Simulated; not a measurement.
# Ge4O11Li8, PBEsol: a self-consistent calculation at fixed positions

Program: an electronic-structure code (development build), plane waves with its own PAW datasets. The cell is a crystal's, with a point defect. It was generated, and needn't be a real material.

## Input

Lengths are in Å, energies in eV and positions fractional. Keys for the starting density, mixing and convergence are left out.

```yaml
crystal:
  lattice:
    - [0.004654, 5.563731, 0.001557]
    - [4.88233, -2.779151, -4.918927]
    - [-4.886483, 2.7764, -4.921501]
  atoms:
    - { symbol: Ge, position: [0.179331, 0.25081, 0.248896] }
    - { symbol: Ge, position: [0.180011, 0.751532, 0.751216] }
    - { symbol: Ge, position: [0.819125, 0.992266, 0.002586] }
    - { symbol: Ge, position: [0.806749, 0.493859, 0.510043] }
    - { symbol: O, position: [0.145112, 0.074624, 0.062448] }
    - { symbol: O, position: [0.116286, 0.557438, 0.553328] }
    - { symbol: O, position: [0.875124, 0.326625, 0.316468] }
    - { symbol: O, position: [0.874164, 0.820398, 0.809869] }
    - { symbol: Li, position: [0.522685, 0.677032, 0.329029] }
    - { symbol: Li, position: [0.519637, 0.180552, 0.820702] }
    - { symbol: Li, position: [0.473141, 0.071177, 0.423091] }
    - { symbol: Li, position: [0.478735, 0.571105, 0.918852] }
    - { symbol: Li, position: [0.14086, 0.802984, 0.179399] }
    - { symbol: Li, position: [0.17551, 0.315849, 0.659107] }
    - { symbol: Li, position: [0.810856, 0.432015, 0.082534] }
    - { symbol: Li, position: [0.801887, 0.93471, 0.576157] }
    - { symbol: O, position: [0.455546, 0.446538, 0.151376] }
    - { symbol: O, position: [0.462434, 0.963029, 0.646112] }
    - { symbol: O, position: [0.522775, 0.893094, 0.213373] }
    - { symbol: O, position: [0.538856, 0.391713, 0.687016] }
    - { symbol: O, position: [0.154443, 0.140298, 0.449365] }
    - { symbol: O, position: [0.18439, 0.645278, 0.939516] }
    - { symbol: O, position: [0.807314, 0.68533, 0.401575] }
kpoints:
  mp_grid: { grid: [4, 3, 3], shift: [0.0, 0.5, 0.5] }
magnetization:
  spin_polarized: false
scf:
  occupations: { method: fermi_dirac }
  lower_state_search: "off"
hamiltonian:
  pseudopotentials: { kind: paw }
  xc: pbesol
total_charge: -1
basis:
  ecutwfc: 420
```

## Result

- Free energy: -24814.3706 eV per cell, -1078.8857 eV per atom (its zero depends on the PAW datasets)
- Energy extrapolated to zero smearing: -24814.3213 eV per cell
- Valence electrons: 147
- k-points at the start of the run: 19
- Spin: not polarised

Electrons near each atom are the smooth valence density's integral over a sphere (radii in Å: Ge 1.40, O 0.95, Li 1.40). The spheres may overlap, only waves up to 11 Å⁻¹ are summed, and the values aren't ionic charges.

| Atom | Electrons |
|---|---|
| Ge 1 | 15.05 |
| Ge 2 | 14.56 |
| Ge 3 | 13.99 |
| Ge 4 | 15.74 |
| O 5 | 5.76 |
| O 6 | 5.76 |
| O 7 | 5.77 |
| O 8 | 5.76 |
| Li 9 | 3.74 |
| Li 10 | 3.29 |
| Li 11 | 3.61 |
| Li 12 | 3.48 |
| Li 13 | 3.25 |
| Li 14 | 3.22 |
| Li 15 | 3.17 |
| Li 16 | 3.51 |
| O 17 | 5.81 |
| O 18 | 5.75 |
| O 19 | 5.71 |
| O 20 | 5.92 |
| O 21 | 5.76 |
| O 22 | 5.77 |
| O 23 | 5.77 |

Long-wave Fourier components of the smooth valence density, as its integral over the cell times exp(-iG·r), in electrons:

| h k l | d, Å | Re | Im |
|---|---|---|---|
| 0 0 1 | 6.937 | -6.48 | -3.19 |
| 0 1 0 | 6.931 | -2.42 | 4.50 |
| 0 1 1 | 4.920 | -3.54 | 4.99 |
| 0 1 -1 | 4.887 | 44.5 | 5.28 |
| 1 -1 0 | 4.844 | 4.48 | -4.62 |
| 1 0 1 | 4.842 | 0.72 | -6.91 |
| 1 0 0 | 4.839 | 14.6 | -4.38 |
| 1 -1 1 | 4.832 | 26.8 | -1.07 |
| 0 0 2 | 3.469 | -1.24 | -5.25 |
| 0 2 0 | 3.466 | 5.31 | 3.59 |
| 1 -1 -1 | 3.451 | -2.33 | 34.3 |
| 1 1 1 | 3.448 | -3.40 | 39.2 |
| 1 -2 0 | 3.447 | 4.43 | 39.9 |
| 1 0 2 | 3.447 | 5.93 | 34.3 |

This state isn't known to be the ground state.
